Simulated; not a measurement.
# SAg3, r2SCAN: a self-consistent calculation at fixed positions

Program: an electronic-structure code (development build), plane waves with its own PAW datasets. The system is an isolated atom, molecule or cluster in a periodic box.

## Input

Lengths are in Å, energies in eV and positions fractional. Keys for the starting density, mixing and convergence are left out.

```yaml
crystal:
  lattice:
    - [13.239208, 0.0, 0.0]
    - [0.0, 13.170785, 0.0]
    - [0.0, 0.0, 10.403147]
  atoms:
    - { symbol: S, position: [0.522000178, 0.529829509, 0.446146582], spin: 0.25 }
    - { symbol: Ag, position: [0.358709083, 0.561463608, 0.545627632], spin: 0.25 }
    - { symbol: Ag, position: [0.572099021, 0.3569859, 0.512496705], spin: 0.25 }
    - { symbol: Ag, position: [0.641290917, 0.6430141, 0.553853418], spin: 0.25 }
kpoints:
  mp_grid: { grid: [1, 1, 1], shift: [0.0, 0.0, 0.0] }
magnetization:
  spin_polarized: true
scf:
  occupations: { method: fermi_dirac }
hamiltonian:
  pseudopotentials: { kind: paw }
  xc: r2scan
basis:
  ecutwfc: 500
```

## Result

- Free energy: -23711.9447 eV per cell, -5927.9862 eV per atom (its zero depends on the PAW datasets)
- Energy extrapolated to zero smearing: -23711.9175 eV per cell
- Valence electrons: 63
- k-points at the start of the run: 1
- Spin: collinear
- Total spin moment of the cell: about 0.9 μB

Electrons near each atom are the smooth valence density's integral over a sphere (radii in Å: S 1.32, Ag 1.40). The spheres may overlap, only waves up to 11 Å⁻¹ are summed, and the values aren't ionic charges. The spin moments are the program's own, from other spheres that don't overlap.

| Atom | Electrons | Spin moment, μB |
|---|---|---|
| S 1 | 5.23 | 0.07 |
| Ag 2 | 17.89 | 0.03 |
| Ag 3 | 17.88 | 0.04 |
| Ag 4 | 17.89 | 0.03 |

Long-wave Fourier components of the smooth valence density, as its integral over the cell times exp(-iG·r), in electrons:

| h k l | d, Å | Re | Im |
|---|---|---|---|
| 1 0 0 | 13.239 | -45.9 | 8.90 |
| 0 1 0 | 13.171 | -46.0 | 8.06 |
| 0 0 1 | 10.403 | -58.2 | 10.6 |
| 1 1 0 | 9.337 | 33.7 | -3.09 |
| 1 -1 0 | 9.337 | 33.0 | 0.11 |
| 1 0 1 | 8.180 | 41.5 | -14.5 |
| 1 0 -1 | 8.180 | 43.5 | -1.97 |
| 0 1 1 | 8.164 | 37.4 | -14.0 |
| 0 1 -1 | 8.164 | 47.5 | 0.69 |
| 1 1 1 | 6.949 | -29.4 | 4.84 |
| 1 1 -1 | 6.949 | -33.7 | -0.43 |
| 1 -1 1 | 6.949 | -33.4 | 6.27 |
| 1 -1 -1 | 6.949 | -26.8 | -5.17 |
| 2 0 0 | 6.620 | 8.82 | -15.0 |

This state isn't known to be the ground state.
